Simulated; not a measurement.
# Au7Ge4Zn3, PBEsol: a self-consistent calculation at fixed positions

Program: an electronic-structure code (development build), plane waves with its own PAW datasets. The cell is a known structure type with other elements put in, at an estimated volume. It was generated, and needn't be a real material.

## Input

Lengths are in Å, energies in eV and positions fractional. Keys for the starting density, mixing and convergence are left out.

```yaml
crystal:
  lattice:
    - [6.023583, 3.477714, 1.827991]
    - [-6.023583, 3.477714, 1.827991]
    - [0.0, -6.955439, 1.827991]
  atoms:
    - { symbol: Au, position: [0.54, 0.54, 0.54] }
    - { symbol: Ge, position: [0.467, 0.648, 0.879] }
    - { symbol: Ge, position: [0.879, 0.467, 0.648] }
    - { symbol: Ge, position: [0.648, 0.879, 0.467] }
    - { symbol: Ge, position: [0.056, 0.056, 0.056] }
    - { symbol: Au, position: [0.851, 0.592, 0.028] }
    - { symbol: Au, position: [0.028, 0.851, 0.592] }
    - { symbol: Au, position: [0.592, 0.028, 0.851] }
    - { symbol: Zn, position: [0.539, 0.371, 0.097] }
    - { symbol: Zn, position: [0.097, 0.539, 0.371] }
    - { symbol: Zn, position: [0.371, 0.097, 0.539] }
    - { symbol: Au, position: [0.136, 0.383, 0.974] }
    - { symbol: Au, position: [0.974, 0.136, 0.383] }
    - { symbol: Au, position: [0.383, 0.974, 0.136] }
kpoints:
  mp_grid: { grid: [4, 4, 4], shift: [0.5, 0.5, 0.5] }
magnetization:
  spin_polarized: false
scf:
  occupations: { method: gaussian, width: 0.0262 }
  lower_state_search: "off"
hamiltonian:
  pseudopotentials: { kind: paw }
  xc: pbesol
basis:
  ecutwfc: 420
```

## Result

- Free energy: -117905.8096 eV per cell, -8421.8435 eV per atom (its zero depends on the PAW datasets)
- Energy extrapolated to zero smearing: -117905.8090 eV per cell
- Valence electrons: 225
- k-points at the start of the run: 12
- Spin: not polarised

Electrons near each atom are the smooth valence density's integral over a sphere (radii in Å: Au 1.40, Ge 1.40, Zn 1.40). The spheres may overlap, only waves up to 11 Å⁻¹ are summed, and the values aren't ionic charges.

| Atom | Electrons |
|---|---|
| Au 1 | 18.07 |
| Ge 2 | 12.96 |
| Ge 3 | 12.96 |
| Ge 4 | 12.96 |
| Ge 5 | 13.12 |
| Au 6 | 17.96 |
| Au 7 | 17.96 |
| Au 8 | 17.96 |
| Zn 9 | 11.38 |
| Zn 10 | 11.38 |
| Zn 11 | 11.38 |
| Au 12 | 17.93 |
| Au 13 | 17.93 |
| Au 14 | 17.93 |

Long-wave Fourier components of the smooth valence density, as its integral over the cell times exp(-iG·r), in electrons:

| h k l | d, Å | Re | Im |
|---|---|---|---|
| 0 1 -1 | 6.024 | 5.02 | -2.26 |
| 1 0 -1 | 6.024 | 5.02 | 2.26 |
| 1 -1 0 | 6.024 | 5.02 | -2.26 |
| 0 0 1 | 4.854 | 2.93 | 2.86 |
| 0 1 0 | 4.854 | 2.93 | 2.86 |
| 1 0 0 | 4.854 | 2.93 | 2.86 |
| 1 1 -1 | 3.780 | -10.7 | -4.24 |
| 1 -1 1 | 3.780 | -10.7 | -4.24 |
| 1 -1 -1 | 3.780 | -10.7 | 4.24 |
| 1 1 -2 | 3.478 | 5.66 | 1.38 |
| 1 -2 1 | 3.478 | 5.66 | 1.38 |
| 2 -1 -1 | 3.478 | 5.66 | -1.38 |
| 1 0 -2 | 3.202 | 8.69 | 0.96 |
| 0 1 -2 | 3.202 | -13.1 | 1.21 |

This state isn't known to be the ground state.
